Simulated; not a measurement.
# Ba2O3, r2SCAN: a self-consistent calculation at fixed positions

Program: an electronic-structure code (development build), plane waves with its own PAW datasets. The cell is a known structure type with other elements put in, then strained and with its atoms displaced. It was generated, and needn't be a real material.

## Input

Lengths are in Å, energies in eV and positions fractional. Keys for the starting density, mixing and convergence are left out.

```yaml
crystal:
  lattice:
    - [4.144535, 0.005976, 0.01226]
    - [-2.067092, 3.518906, 0.007942]
    - [0.019188, 0.025432, 6.36676]
  atoms:
    - { symbol: Ba, position: [0.336189, 0.659861, 0.260492] }
    - { symbol: Ba, position: [0.679104, 0.34221, 0.752084] }
    - { symbol: O, position: [0.258655, 0.261069, 0.999276] }
    - { symbol: O, position: [0.75687, 0.008563, 0.002402] }
    - { symbol: O, position: [0.000504, 0.762678, 0.015384] }
kpoints:
  mp_grid: { grid: [5, 5, 3], shift: [0.5, 0.0, 0.5] }
magnetization:
  spin_polarized: false
scf:
  occupations: { method: fermi_dirac }
  lower_state_search: "off"
hamiltonian:
  pseudopotentials: { kind: paw }
  xc: r2scan
basis:
  ecutwfc: 500
```

## Result

- Free energy: -13628.4298 eV per cell, -2725.6860 eV per atom (its zero depends on the PAW datasets)
- Energy extrapolated to zero smearing: -13628.3868 eV per cell
- Valence electrons: 38
- k-points at the start of the run: 38
- Spin: not polarised

Electrons near each atom are the smooth valence density's integral over a sphere (radii in Å: Ba 1.40, O 0.95). The spheres may overlap, only waves up to 11 Å⁻¹ are summed, and the values aren't ionic charges.

| Atom | Electrons |
|---|---|
| Ba 1 | 7.66 |
| Ba 2 | 7.68 |
| O 3 | 5.67 |
| O 4 | 5.66 |
| O 5 | 5.64 |

Long-wave Fourier components of the smooth valence density, as its integral over the cell times exp(-iG·r), in electrons:

| h k l | d, Å | Re | Im |
|---|---|---|---|
| 0 0 1 | 6.367 | 16.8 | -0.59 |
| 1 0 0 | 3.576 | 0.30 | 0.22 |
| 1 -1 0 | 3.567 | 0.62 | 0.29 |
| 0 1 0 | 3.522 | -0.18 | -0.24 |
| 0 0 2 | 3.183 | 6.20 | -0.39 |
| 1 0 1 | 3.131 | -2.03 | 0.10 |
| 1 -1 1 | 3.114 | 11.0 | -0.42 |
| 1 -1 -1 | 3.111 | -1.26 | 0.13 |
| 1 0 -1 | 3.106 | 10.9 | 0.36 |
| 0 1 1 | 3.092 | 11.3 | -0.68 |
| 0 1 -1 | 3.071 | -1.99 | -0.38 |
| 1 0 2 | 2.389 | 5.78 | -1.01 |
| 1 -1 2 | 2.377 | 4.58 | -0.04 |
| 1 -1 -2 | 2.374 | 6.58 | 0.23 |

This state isn't known to be the ground state.
